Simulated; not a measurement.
# Mg4O4H4Cu4, a composed functional: a self-consistent calculation at fixed positions

Program: an electronic-structure code (development build), plane waves with its own PAW datasets. The cell is a known structure type with other elements put in, then strained and with its atoms displaced. It was generated, and needn't be a real material.

## Input

Lengths are in Å, energies in eV and positions fractional. Keys for the starting density, mixing and convergence are left out.

```yaml
crystal:
  lattice:
    - [10.304273, 0.09611, 0.424115]
    - [0.029149, 2.999041, 0.03754]
    - [0.195773, 0.057136, 4.774596]
  atoms:
    - { symbol: Mg, position: [0.127732, 0.729441, 0.512829] }
    - { symbol: Mg, position: [0.370491, 0.243801, 0.021429] }
    - { symbol: Mg, position: [0.633254, 0.791928, 0.998073] }
    - { symbol: Mg, position: [0.860762, 0.252418, 0.501884] }
    - { symbol: O, position: [0.445769, 0.75095, 0.787453] }
    - { symbol: O, position: [0.056802, 0.253024, 0.264895] }
    - { symbol: O, position: [0.950788, 0.730174, 0.719212] }
    - { symbol: O, position: [0.54627, 0.236136, 0.209772] }
    - { symbol: H, position: [0.924398, 0.730446, 0.918448] }
    - { symbol: H, position: [0.577333, 0.247676, 0.402497] }
    - { symbol: H, position: [0.417903, 0.749402, 0.589967] }
    - { symbol: H, position: [0.072767, 0.239918, 0.086] }
    - { symbol: Cu, position: [0.210769, 0.261816, 0.747026] }
    - { symbol: Cu, position: [0.288881, 0.756289, 0.255655] }
    - { symbol: Cu, position: [0.707595, 0.248287, 0.757385] }
    - { symbol: Cu, position: [0.792988, 0.764521, 0.252172] }
kpoints:
  mp_grid: { grid: [2, 6, 4], shift: [0.5, 0.0, 0.5] }
magnetization:
  spin_polarized: false
scf:
  occupations: { method: fermi_dirac }
  lower_state_search: "off"
hamiltonian:
  pseudopotentials: { kind: paw }
  xc: { exchange: { rpw86: 0.6, rpbe: 0.4 }, correlation: lyp }
basis:
  ecutwfc: 420
```

## Result

- Free energy: -36647.1127 eV per cell, -2290.4445 eV per atom (its zero depends on the PAW datasets)
- Energy extrapolated to zero smearing: -36647.0919 eV per cell
- Valence electrons: 144
- k-points at the start of the run: 24
- Spin: not polarised

Electrons near each atom are the smooth valence density's integral over a sphere (radii in Å: Mg 1.40, O 0.95, H 0.66, Cu 1.40). The spheres may overlap, only waves up to 11 Å⁻¹ are summed, and the values aren't ionic charges.

| Atom | Electrons |
|---|---|
| Mg 1 | 10.58 |
| Mg 2 | 10.63 |
| Mg 3 | 10.85 |
| Mg 4 | 10.61 |
| O 5 | 5.89 |
| O 6 | 6.01 |
| O 7 | 5.93 |
| O 8 | 5.93 |
| H 9 | 1.08 |
| H 10 | 0.98 |
| H 11 | 0.96 |
| H 12 | 1.41 |
| Cu 13 | 18.82 |
| Cu 14 | 19.00 |
| Cu 15 | 19.12 |
| Cu 16 | 18.87 |

Long-wave Fourier components of the smooth valence density, as its integral over the cell times exp(-iG·r), in electrons:

| h k l | d, Å | Re | Im |
|---|---|---|---|
| 1 0 0 | 10.277 | -0.11 | -0.16 |
| 2 0 0 | 5.138 | -44.0 | 0.01 |
| 0 0 1 | 4.761 | 0.67 | -0.37 |
| 1 0 1 | 4.462 | -24.7 | 1.59 |
| 1 0 -1 | 4.192 | -22.9 | 0.51 |
| 2 0 1 | 3.644 | 21.4 | -0.86 |
| 3 0 0 | 3.426 | -0.76 | -1.14 |
| 2 0 -1 | 3.358 | -17.7 | -0.64 |
| 0 1 0 | 2.998 | 1.83 | -0.36 |
| 3 0 1 | 2.895 | 20.6 | 0.88 |
| 1 1 0 | 2.892 | -2.95 | 4.89 |
| 1 -1 0 | 2.865 | -3.50 | 2.23 |
| 3 0 -1 | 2.679 | 20.9 | -1.54 |
| 2 1 0 | 2.610 | -12.9 | 0.72 |

This state isn't known to be the ground state.
